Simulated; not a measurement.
# YbBiAu, a composed functional: a self-consistent calculation at fixed positions

Program: an electronic-structure code (development build), plane waves with its own PAW datasets. The cell is strained, with displaced atoms. It was generated, and needn't be a real material.

## Input

Lengths are in Å, energies in eV and positions fractional. Keys for the starting density, mixing and convergence are left out.

```yaml
crystal:
  lattice:
    - [-0.010399, 3.332677, 3.140856]
    - [3.499673, -0.114402, 3.244859]
    - [3.558097, 3.495104, -0.172825]
  atoms:
    - { symbol: Yb, position: [0.228459, 0.233869, 0.283453] }
    - { symbol: Bi, position: [0.515516, 0.533037, 0.469545] }
    - { symbol: Au, position: [0.000227, 0.028435, 0.925391] }
kpoints:
  mp_grid: { grid: [5, 5, 5], shift: [0.5, 0.0, 0.0] }
magnetization:
  spin_polarized: false
scf:
  occupations: { method: fermi_dirac }
  lower_state_search: "off"
hamiltonian:
  pseudopotentials: { kind: paw }
  xc: { exchange: slater, correlation: lda }
basis:
  ecutwfc: 420
```

## Result

- Free energy: -38512.0246 eV per cell, -12837.3415 eV per atom (its zero depends on the PAW datasets)
- Energy extrapolated to zero smearing: -38511.9527 eV per cell
- Valence electrons: 58
- k-points at the start of the run: 63
- Spin: not polarised

Electrons near each atom are the smooth valence density's integral over a sphere (radii in Å: Yb 1.40, Bi 1.40, Au 1.40). The spheres may overlap, only waves up to 11 Å⁻¹ are summed, and the values aren't ionic charges.

| Atom | Electrons |
|---|---|
| Yb 1 | 22.27 |
| Bi 2 | 13.01 |
| Au 3 | 17.83 |

Long-wave Fourier components of the smooth valence density, as its integral over the cell times exp(-iG·r), in electrons:

| h k l | d, Å | Re | Im |
|---|---|---|---|
| 0 0 1 | 4.107 | -1.27 | -14.1 |
| 0 1 0 | 4.016 | 6.05 | -19.3 |
| 1 0 0 | 3.848 | 6.69 | -17.4 |
| 1 1 1 | 3.829 | 3.11 | 23.6 |
| 0 1 1 | 3.533 | 4.16 | 5.63 |
| 1 0 1 | 3.462 | 3.04 | 8.13 |
| 1 1 0 | 3.271 | 3.84 | -8.95 |
| 1 1 2 | 2.488 | 27.5 | 4.45 |
| 0 1 -1 | 2.481 | 27.2 | -3.79 |
| 1 -1 0 | 2.458 | 29.7 | 2.82 |
| 1 0 -1 | 2.424 | 27.4 | -1.14 |
| 1 2 1 | 2.377 | 28.5 | 0.95 |
| 2 1 1 | 2.286 | 27.0 | 3.49 |
| 0 1 2 | 2.148 | 4.84 | 16.6 |

This state isn't known to be the ground state.
